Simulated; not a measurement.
# C6Bi2, r2SCAN: a self-consistent calculation at fixed positions

Program: an electronic-structure code (development build), plane waves with its own PAW datasets. The cell is a known structure type with other elements put in, at an estimated volume. It was generated, and needn't be a real material.

## Input

Lengths are in Å, energies in eV and positions fractional. Keys for the starting density, mixing and convergence are left out.

```yaml
crystal:
  lattice:
    - [-3.024476, 3.024476, 3.580302]
    - [3.024476, -3.024476, 3.580302]
    - [3.024476, 3.024476, -3.580302]
  atoms:
    - { symbol: C, position: [0.135, 0.365, 0.5] }
    - { symbol: C, position: [0.365, 0.865, 0.23] }
    - { symbol: C, position: [0.865, 0.635, 0.5] }
    - { symbol: C, position: [0.635, 0.135, 0.77] }
    - { symbol: C, position: [0.0, 0.5, 0.5] }
    - { symbol: C, position: [0.5, 0.0, 0.5] }
    - { symbol: Bi, position: [0.25, 0.25, 0.0] }
    - { symbol: Bi, position: [0.75, 0.75, 0.0] }
kpoints:
  mp_grid: { grid: [4, 4, 4], shift: [0.0, 0.0, 0.0] }
magnetization:
  spin_polarized: false
scf:
  occupations: { method: fermi_dirac, width: 0.0118 }
  lower_state_search: "off"
hamiltonian:
  pseudopotentials: { kind: paw }
  xc: r2scan
basis:
  ecutwfc: 500
```

## Result

- Free energy: -26315.3357 eV per cell, -3289.4170 eV per atom (its zero depends on the PAW datasets)
- Energy extrapolated to zero smearing: -26315.3343 eV per cell
- Valence electrons: 54
- k-points at the start of the run: 13
- Spin: not polarised

Electrons near each atom are the smooth valence density's integral over a sphere (radii in Å: C 1.06, Bi 1.40). The spheres may overlap, only waves up to 11 Å⁻¹ are summed, and the values aren't ionic charges.

| Atom | Electrons |
|---|---|
| C 1 | 4.34 |
| C 2 | 4.34 |
| C 3 | 4.34 |
| C 4 | 4.34 |
| C 5 | 5.40 |
| C 6 | 5.40 |
| Bi 7 | 12.46 |
| Bi 8 | 12.46 |

Long-wave Fourier components of the smooth valence density, as its integral over the cell times exp(-iG·r), in electrons:

| h k l | d, Å | Re | Im |
|---|---|---|---|
| 0 0 1 | 4.277 | 9.39 | 0.00 |
| 1 -1 0 | 4.277 | 9.39 | 0.00 |
| 1 1 -1 | 3.580 | -1.64 | 0.00 |
| 1 -1 1 | 3.025 | 19.0 | 0.00 |
| 1 -1 -1 | 3.025 | 19.0 | 0.00 |
| 0 2 -1 | 2.745 | -22.1 | 0.00 |
| 1 1 0 | 2.745 | -22.1 | 0.00 |
| 1 1 -2 | 2.745 | -22.1 | 0.00 |
| 2 0 -1 | 2.745 | -22.1 | 0.00 |
| 2 -1 -1 | 2.531 | -5.62 | 0.00 |
| 0 1 1 | 2.531 | 5.62 | 0.00 |
| 0 1 -2 | 2.531 | -5.62 | 0.00 |
| 1 0 1 | 2.531 | -5.62 | 0.00 |
| 1 0 -2 | 2.531 | 5.62 | 0.00 |

This state isn't known to be the ground state.
